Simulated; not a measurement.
# PbNiSe6, PBE: a self-consistent calculation at fixed positions

Program: an electronic-structure code (development build), plane waves with its own PAW datasets. The cell is a known structure type with other elements put in, then strained and with its atoms displaced. It was generated, and needn't be a real material.

## Input

Lengths are in Å, energies in eV and positions fractional. Keys for the starting density, mixing and convergence are left out.

```yaml
crystal:
  lattice:
    - [3.457616, 5.422578, 0.172411]
    - [-3.242935, 5.298633, -0.157088]
    - [0.223577, -3.565809, 5.696891]
  atoms:
    - { symbol: Pb, position: [0.490913, 0.508322, 0.495091] }
    - { symbol: Ni, position: [0.008455, 0.995493, 0.008451] }
    - { symbol: Se, position: [0.231431, 0.637843, 0.746535] }
    - { symbol: Se, position: [0.924378, 0.234879, 0.77095] }
    - { symbol: Se, position: [0.614951, 0.928679, 0.778492] }
    - { symbol: Se, position: [0.763059, 0.394642, 0.234244] }
    - { symbol: Se, position: [0.09276, 0.749771, 0.245853] }
    - { symbol: Se, position: [0.386532, 0.102965, 0.244862] }
kpoints:
  mp_grid: { grid: [3, 4, 3], shift: [0.5, 0.5, 0.5] }
magnetization:
  spin_polarized: false
scf:
  occupations: { method: cold, width: 0.2584 }
  lower_state_search: "off"
hamiltonian:
  pseudopotentials: { kind: paw }
  xc: pbe
basis:
  ecutwfc: 420
```

## Result

- Free energy: -50556.6333 eV per cell, -6319.5792 eV per atom (its zero depends on the PAW datasets)
- Energy extrapolated to zero smearing: -50556.6286 eV per cell
- Valence electrons: 128
- k-points at the start of the run: 18
- Spin: not polarised

Electrons near each atom are the smooth valence density's integral over a sphere (radii in Å: Pb 1.40, Ni 1.38, Se 1.40). The spheres may overlap, only waves up to 11 Å⁻¹ are summed, and the values aren't ionic charges.

| Atom | Electrons |
|---|---|
| Pb 1 | 12.31 |
| Ni 2 | 17.77 |
| Se 3 | 14.93 |
| Se 4 | 14.69 |
| Se 5 | 14.81 |
| Se 6 | 14.84 |
| Se 7 | 14.77 |
| Se 8 | 14.89 |

Long-wave Fourier components of the smooth valence density, as its integral over the cell times exp(-iG·r), in electrons:

| h k l | d, Å | Re | Im |
|---|---|---|---|
| 0 0 1 | 5.681 | 11.4 | -1.51 |
| 1 0 0 | 5.609 | 10.9 | -2.69 |
| 0 1 0 | 5.166 | 10.1 | 0.78 |
| 1 1 -1 | 5.111 | 7.32 | -3.58 |
| 0 1 -1 | 4.851 | 33.7 | -5.59 |
| 1 0 -1 | 4.592 | 29.9 | 2.45 |
| 1 1 0 | 4.536 | 30.4 | 0.95 |
| 1 0 1 | 3.578 | 19.1 | 3.55 |
| 1 -1 0 | 3.335 | -12.5 | -1.92 |
| 1 1 -2 | 3.335 | 17.4 | 2.72 |
| 0 1 1 | 3.254 | 18.8 | 1.71 |
| 2 1 -1 | 3.200 | -13.7 | 1.97 |
| 1 2 -1 | 3.100 | -6.80 | 1.09 |
| 0 1 -2 | 3.022 | 2.27 | -2.48 |

This state isn't known to be the ground state.
